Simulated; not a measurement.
# Sb4Ag2Y2, a composed functional: a self-consistent calculation at fixed positions

Program: an electronic-structure code (development build), plane waves with its own PAW datasets. The cell is a known structure type with other elements put in, then strained and with its atoms displaced. It was generated, and needn't be a real material.

## Input

Lengths are in Å, energies in eV and positions fractional. Keys for the starting density, mixing and convergence are left out.

```yaml
crystal:
  lattice:
    - [4.147378, -0.014989, 0.050679]
    - [-0.014989, 4.298577, -0.023163]
    - [0.124511, -0.056908, 10.840939]
  atoms:
    - { symbol: Sb, position: [0.741223, 0.259203, 0.993214] }
    - { symbol: Sb, position: [0.248351, 0.761395, 0.99394] }
    - { symbol: Ag, position: [0.742619, 0.247129, 0.497412] }
    - { symbol: Ag, position: [0.247188, 0.734325, 0.49121] }
    - { symbol: Sb, position: [0.269747, 0.247061, 0.667728] }
    - { symbol: Sb, position: [0.771029, 0.714927, 0.32913] }
    - { symbol: "Y", position: [0.236493, 0.213862, 0.236236] }
    - { symbol: "Y", position: [0.764123, 0.706357, 0.7418] }
kpoints:
  mp_grid: { grid: [4, 4, 2], shift: [0.5, 0.0, 0.5] }
magnetization:
  spin_polarized: false
scf:
  occupations: { method: gaussian, width: 0.0141 }
  lower_state_search: "off"
hamiltonian:
  pseudopotentials: { kind: paw }
  xc: { exchange: r2scan, correlation: pbesol }
basis:
  ecutwfc: 500
```

## Result

- Free energy: -48996.9431 eV per cell, -6124.6179 eV per atom (its zero depends on the PAW datasets)
- Energy extrapolated to zero smearing: -48996.9431 eV per cell
- Valence electrons: 120
- k-points at the start of the run: 16
- Spin: not polarised

Electrons near each atom are the smooth valence density's integral over a sphere (radii in Å: Sb 1.40, Ag 1.40, Y 1.40). The spheres may overlap, only waves up to 11 Å⁻¹ are summed, and the values aren't ionic charges.

| Atom | Electrons |
|---|---|
| Sb 1 | 13.16 |
| Sb 2 | 13.16 |
| Ag 3 | 18.22 |
| Ag 4 | 18.22 |
| Sb 5 | 13.38 |
| Sb 6 | 13.37 |
| Y 7 | 8.78 |
| Y 8 | 8.80 |

Long-wave Fourier components of the smooth valence density, as its integral over the cell times exp(-iG·r), in electrons:

| h k l | d, Å | Re | Im |
|---|---|---|---|
| 0 0 1 | 10.838 | -21.6 | -0.27 |
| 0 0 2 | 5.419 | 28.0 | 1.80 |
| 0 1 0 | 4.298 | -3.71 | -0.44 |
| 1 0 0 | 4.146 | 0.40 | -0.05 |
| 0 1 -1 | 4.010 | -3.74 | 0.56 |
| 0 1 1 | 3.981 | 9.00 | -1.58 |
| 1 0 1 | 3.904 | 4.75 | -3.19 |
| 1 0 -1 | 3.842 | -4.89 | 1.65 |
| 0 0 3 | 3.613 | 11.8 | -0.13 |
| 0 1 -2 | 3.385 | 18.2 | 1.83 |
| 0 1 2 | 3.350 | -17.3 | -2.48 |
| 1 0 2 | 3.331 | -17.6 | 1.60 |
| 1 0 -2 | 3.256 | 13.5 | -2.24 |
| 1 -1 0 | 2.995 | -16.0 | -8.02 |

This state isn't known to be the ground state.
